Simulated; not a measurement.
# O6Sr2GdRe, a composed functional: a self-consistent calculation at fixed positions

Program: an electronic-structure code (development build), plane waves with its own PAW datasets. The cell is strained, with displaced atoms. It was generated, and needn't be a real material.

## Input

Lengths are in Å, energies in eV and positions fractional. Keys for the starting density, mixing and convergence are left out.

```yaml
crystal:
  lattice:
    - [-0.162382, 4.120142, 4.243931]
    - [4.003393, -0.07588, 4.157429]
    - [3.934646, 3.964894, -0.007134]
  atoms:
    - { symbol: O, position: [0.750411, 0.215712, 0.27861] }
    - { symbol: O, position: [0.232143, 0.734103, 0.278415] }
    - { symbol: O, position: [0.254433, 0.749941, 0.774584] }
    - { symbol: O, position: [0.809358, 0.214658, 0.739292] }
    - { symbol: O, position: [0.260033, 0.226346, 0.75384] }
    - { symbol: O, position: [0.746892, 0.757257, 0.23425] }
    - { symbol: Sr, position: [0.275419, 0.237598, 0.272951] }
    - { symbol: Sr, position: [0.783631, 0.740261, 0.735351] }
    - { symbol: Gd, position: [0.495997, 0.514026, 0.504713] }
    - { symbol: Re, position: [0.00178, 0.988151, 0.014253] }
kpoints:
  mp_grid: { grid: [4, 4, 4], shift: [0.5, 0.5, 0.5] }
magnetization:
  spin_polarized: false
scf:
  occupations: { method: fermi_dirac }
  lower_state_search: "off"
hamiltonian:
  pseudopotentials: { kind: paw }
  xc:
    exchange: { pbe: { weight: 1.0, kappa: 0.766, mu: 0.2773 } }
    correlation: pbe
basis:
  ecutwfc: 420
```

## Result

- Free energy: -30931.2149 eV per cell, -3093.1215 eV per atom (its zero depends on the PAW datasets)
- Energy extrapolated to zero smearing: -30930.8765 eV per cell
- Valence electrons: 89
- k-points at the start of the run: 32
- Spin: not polarised

Electrons near each atom are the smooth valence density's integral over a sphere (radii in Å: O 0.95, Sr 1.40, Gd 1.40, Re 1.40). The spheres may overlap, only waves up to 11 Å⁻¹ are summed, and the values aren't ionic charges.

| Atom | Electrons |
|---|---|
| O 1 | 5.72 |
| O 2 | 5.77 |
| O 3 | 5.78 |
| O 4 | 5.74 |
| O 5 | 5.68 |
| O 6 | 5.73 |
| Sr 7 | 8.00 |
| Sr 8 | 8.00 |
| Gd 9 | 16.61 |
| Re 10 | 14.21 |

Long-wave Fourier components of the smooth valence density, as its integral over the cell times exp(-iG·r), in electrons:

| h k l | d, Å | Re | Im |
|---|---|---|---|
| 1 0 0 | 4.903 | -0.38 | -0.89 |
| 0 1 0 | 4.770 | 0.27 | 2.33 |
| 0 0 1 | 4.658 | -5.25 | -0.41 |
| 1 1 1 | 4.647 | 0.15 | 0.68 |
| 1 1 0 | 4.203 | 21.4 | 2.31 |
| 1 0 1 | 4.075 | 21.8 | 1.69 |
| 0 1 1 | 4.045 | 21.2 | 0.41 |
| 1 -1 0 | 2.955 | 18.8 | 1.14 |
| 2 1 1 | 2.953 | 18.3 | -3.82 |
| 1 0 -1 | 2.947 | 17.7 | -1.69 |
| 0 1 -1 | 2.899 | 17.7 | 1.87 |
| 1 2 1 | 2.883 | 17.9 | -2.27 |
| 1 1 2 | 2.793 | 17.0 | 0.18 |
| 2 1 0 | 2.561 | -0.64 | 0.41 |

This state isn't known to be the ground state.
